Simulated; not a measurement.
# Ca2S2, r2SCAN: a self-consistent calculation at fixed positions

Program: an electronic-structure code (development build), plane waves with its own PAW datasets. The cell is strained, with displaced atoms. It was generated, and needn't be a real material.

## Input

Lengths are in Å, energies in eV and positions fractional. Keys for the starting density, mixing and convergence are left out.

```yaml
crystal:
  lattice:
    - [-5.740121, 2.716899, 2.737442]
    - [2.943698, 0.033363, 2.851355]
    - [2.987507, 2.962237, -0.010445]
  atoms:
    - { symbol: Ca, position: [0.041767, 0.113967, 0.914117] }
    - { symbol: Ca, position: [0.503118, 0.456213, 0.471916] }
    - { symbol: S, position: [0.27798, 0.782372, 0.682796] }
    - { symbol: S, position: [0.736035, 0.295693, 0.190646] }
kpoints:
  mp_grid: { grid: [3, 5, 5], shift: [0.5, 0.5, 0.5] }
magnetization:
  spin_polarized: false
scf:
  occupations: { method: gaussian, width: 0.0279 }
  lower_state_search: "off"
hamiltonian:
  pseudopotentials: { kind: paw }
  xc: r2scan
basis:
  ecutwfc: 500
```

## Result

- Free energy: -5464.0563 eV per cell, -1366.0141 eV per atom (its zero depends on the PAW datasets)
- Energy extrapolated to zero smearing: -5464.0563 eV per cell
- Valence electrons: 32
- k-points at the start of the run: 38
- Spin: not polarised

Electrons near each atom are the smooth valence density's integral over a sphere (radii in Å: Ca 1.40, S 1.32). The spheres may overlap, only waves up to 11 Å⁻¹ are summed, and the values aren't ionic charges.

| Atom | Electrons |
|---|---|
| Ca 1 | 8.40 |
| Ca 2 | 8.52 |
| S 3 | 5.48 |
| S 4 | 5.37 |

Long-wave Fourier components of the smooth valence density, as the integral over the cell of the density times exp(-iG·r), in electrons:

| h k l | d, Å | Re | Im |
|---|---|---|---|
| 1 0 0 | 6.444 | -1.69 | -1.87 |
| 1 -1 -1 | 3.560 | 2.03 | 2.10 |
| 0 0 1 | 3.546 | -1.01 | 2.09 |
| 0 1 0 | 3.450 | -1.60 | -5.69 |
| 1 0 -1 | 3.383 | 4.41 | -2.83 |
| 0 1 1 | 3.365 | 5.09 | 0.61 |
| 1 -1 0 | 3.318 | 5.09 | -0.38 |
| 2 0 0 | 3.222 | 5.20 | -2.70 |
| 2 -1 -1 | 2.915 | 14.7 | -5.61 |
| 1 0 1 | 2.889 | 15.3 | 4.09 |
| 1 1 0 | 2.824 | 12.7 | -4.40 |
| 2 0 -1 | 2.640 | -1.45 | -3.84 |
| 2 -1 0 | 2.619 | 1.32 | 2.75 |
| 1 1 1 | 2.619 | 0.20 | -4.17 |

This state isn't known to be the ground state.
